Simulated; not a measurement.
# CsSi2Ru2, a composed functional: a self-consistent calculation at fixed positions

Program: an electronic-structure code (development build), plane waves with its own PAW datasets. The cell is a known structure type with other elements put in, at an estimated volume. It was generated, and needn't be a real material.

## Input

Lengths are in Å, energies in eV and positions fractional. Keys for the starting density, mixing and convergence are left out.

```yaml
crystal:
  lattice:
    - [0.0, 4.404152, 0.0]
    - [4.404152, 0.0, 0.0]
    - [2.202076, 2.202076, -5.100042]
  atoms:
    - { symbol: Cs, position: [0.0, 0.0, 0.0] }
    - { symbol: Si, position: [0.375, 0.375, 0.25] }
    - { symbol: Si, position: [0.625, 0.625, 0.75] }
    - { symbol: Ru, position: [0.75, 0.25, 0.5] }
    - { symbol: Ru, position: [0.25, 0.75, 0.5] }
kpoints:
  mp_grid: { grid: [5, 5, 4], shift: [0.0, 0.0, 0.0] }
magnetization:
  spin_polarized: false
scf:
  occupations: { method: fermi_dirac }
  lower_state_search: "off"
hamiltonian:
  pseudopotentials: { kind: paw }
  xc: { exchange: r2scan, correlation: pbe }
basis:
  ecutwfc: 500
```

## Result

- Free energy: -18742.8179 eV per cell, -3748.5636 eV per atom (its zero depends on the PAW datasets)
- Energy extrapolated to zero smearing: -18742.7660 eV per cell
- Valence electrons: 49
- k-points at the start of the run: 33
- Spin: not polarised

Electrons near each atom are the smooth valence density's integral over a sphere (radii in Å: Cs 1.40, Si 1.40, Ru 1.40). The spheres may overlap, only waves up to 11 Å⁻¹ are summed, and the values aren't ionic charges.

| Atom | Electrons |
|---|---|
| Cs 1 | 6.79 |
| Si 2 | 3.48 |
| Si 3 | 3.48 |
| Ru 4 | 15.09 |
| Ru 5 | 15.09 |

Long-wave Fourier components of the smooth valence density, as its integral over the cell times exp(-iG·r), in electrons:

| h k l | d, Å | Re | Im |
|---|---|---|---|
| 0 0 1 | 5.100 | -20.8 | 0.00 |
| 0 1 0 | 4.043 | 1.95 | 0.00 |
| 0 1 1 | 4.043 | 1.95 | 0.00 |
| 1 0 0 | 4.043 | 1.95 | 0.00 |
| 1 0 1 | 4.043 | 1.95 | 0.00 |
| 1 1 1 | 3.114 | -14.5 | 0.00 |
| 1 -1 0 | 3.114 | -14.5 | 0.00 |
| 0 1 2 | 2.691 | 3.42 | 0.00 |
| 0 1 -1 | 2.691 | 3.42 | 0.00 |
| 1 0 2 | 2.691 | 3.42 | 0.00 |
| 1 0 -1 | 2.691 | 3.42 | 0.00 |
| 1 1 0 | 2.658 | 19.3 | 0.00 |
| 1 1 2 | 2.658 | 19.3 | 0.00 |
| 1 -1 1 | 2.658 | 19.3 | 0.00 |

This state isn't known to be the ground state.
